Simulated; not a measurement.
# Zn4In8Sb8, a composed functional: a self-consistent calculation at fixed positions

Program: an electronic-structure code (development build), plane waves with its own PAW datasets. The cell is disordered. It was generated, and needn't be a real material.

## Input

Lengths are in Å, energies in eV and positions fractional. Keys for the starting density, mixing and convergence are left out.

```yaml
crystal:
  lattice:
    - [9.078755, -0.2781, -0.875054]
    - [-1.333838, 7.968803, -1.015931]
    - [1.427084, -0.254594, 7.632101]
  atoms:
    - { symbol: Zn, position: [0.975646, 0.680812, 0.206037] }
    - { symbol: Zn, position: [0.50217, 0.596434, 0.607682] }
    - { symbol: Zn, position: [0.312175, 0.7166, 0.400905] }
    - { symbol: Zn, position: [0.724627, 0.442307, 0.3009] }
    - { symbol: In, position: [0.049612, 0.032813, 0.910915] }
    - { symbol: In, position: [0.643406, 0.78221, 0.317558] }
    - { symbol: In, position: [0.22937, 0.968223, 0.205008] }
    - { symbol: In, position: [0.572662, 0.093006, 0.180694] }
    - { symbol: In, position: [0.786026, 0.491636, 0.676831] }
    - { symbol: In, position: [0.113717, 0.671316, 0.743835] }
    - { symbol: In, position: [0.416366, 0.902199, 0.844635] }
    - { symbol: In, position: [0.239292, 0.521626, 0.033062] }
    - { symbol: Sb, position: [0.901665, 0.844547, 0.569909] }
    - { symbol: Sb, position: [0.398483, 0.101594, 0.546359] }
    - { symbol: Sb, position: [0.125733, 0.285852, 0.646346] }
    - { symbol: Sb, position: [0.722232, 0.820383, 0.925529] }
    - { symbol: Sb, position: [0.35594, 0.354769, 0.311455] }
    - { symbol: Sb, position: [0.829908, 0.152502, 0.433859] }
    - { symbol: Sb, position: [0.555137, 0.378792, 0.969561] }
    - { symbol: Sb, position: [0.902676, 0.350994, 0.970178] }
kpoints:
  mp_grid: { grid: [2, 3, 3], shift: [0.5, 0.0, 0.5] }
magnetization:
  spin_polarized: false
scf:
  occupations: { method: fermi_dirac }
  lower_state_search: "off"
hamiltonian:
  pseudopotentials: { kind: paw }
  xc: { exchange: r2scan, correlation: pbe }
basis:
  ecutwfc: 500
```

## Result

- Free energy: -110175.8799 eV per cell, -5508.7940 eV per atom (its zero depends on the PAW datasets)
- Energy extrapolated to zero smearing: -110175.7128 eV per cell
- Valence electrons: 272
- k-points at the start of the run: 9
- Spin: not polarised

Electrons near each atom are the smooth valence density's integral over a sphere (radii in Å: Zn 1.40, In 1.40, Sb 1.40). The spheres may overlap, only waves up to 11 Å⁻¹ are summed, and the values aren't ionic charges.

| Atom | Electrons |
|---|---|
| Zn 1 | 10.94 |
| Zn 2 | 10.96 |
| Zn 3 | 10.98 |
| Zn 4 | 11.04 |
| In 5 | 11.34 |
| In 6 | 11.35 |
| In 7 | 11.35 |
| In 8 | 11.42 |
| In 9 | 11.38 |
| In 10 | 11.37 |
| In 11 | 11.34 |
| In 12 | 11.32 |
| Sb 13 | 13.02 |
| Sb 14 | 12.98 |
| Sb 15 | 12.98 |
| Sb 16 | 13.01 |
| Sb 17 | 13.02 |
| Sb 18 | 12.98 |
| Sb 19 | 12.96 |
| Sb 20 | 13.00 |

Long-wave Fourier components of the smooth valence density, as its integral over the cell times exp(-iG·r), in electrons:

| h k l | d, Å | Re | Im |
|---|---|---|---|
| 1 0 0 | 8.960 | -5.40 | 5.13 |
| 0 1 0 | 7.890 | -7.99 | 6.55 |
| 0 0 1 | 7.622 | -4.89 | -4.12 |
| 1 -1 0 | 6.486 | 1.02 | -11.3 |
| 0 1 -1 | 6.024 | 1.31 | 0.76 |
| 1 0 1 | 5.979 | 8.66 | 22.7 |
| 1 0 -1 | 5.646 | 3.01 | -18.9 |
| 1 1 0 | 5.482 | -1.88 | -3.40 |
| 1 -1 1 | 5.458 | -21.9 | 4.23 |
| 0 1 1 | 5.064 | -9.93 | -5.68 |
| 1 1 -1 | 4.639 | -19.8 | 7.37 |
| 1 -1 -1 | 4.545 | -2.57 | -10.4 |
| 2 0 0 | 4.480 | -7.14 | 13.4 |
| 1 1 1 | 4.283 | 17.4 | -2.95 |

This state isn't known to be the ground state.
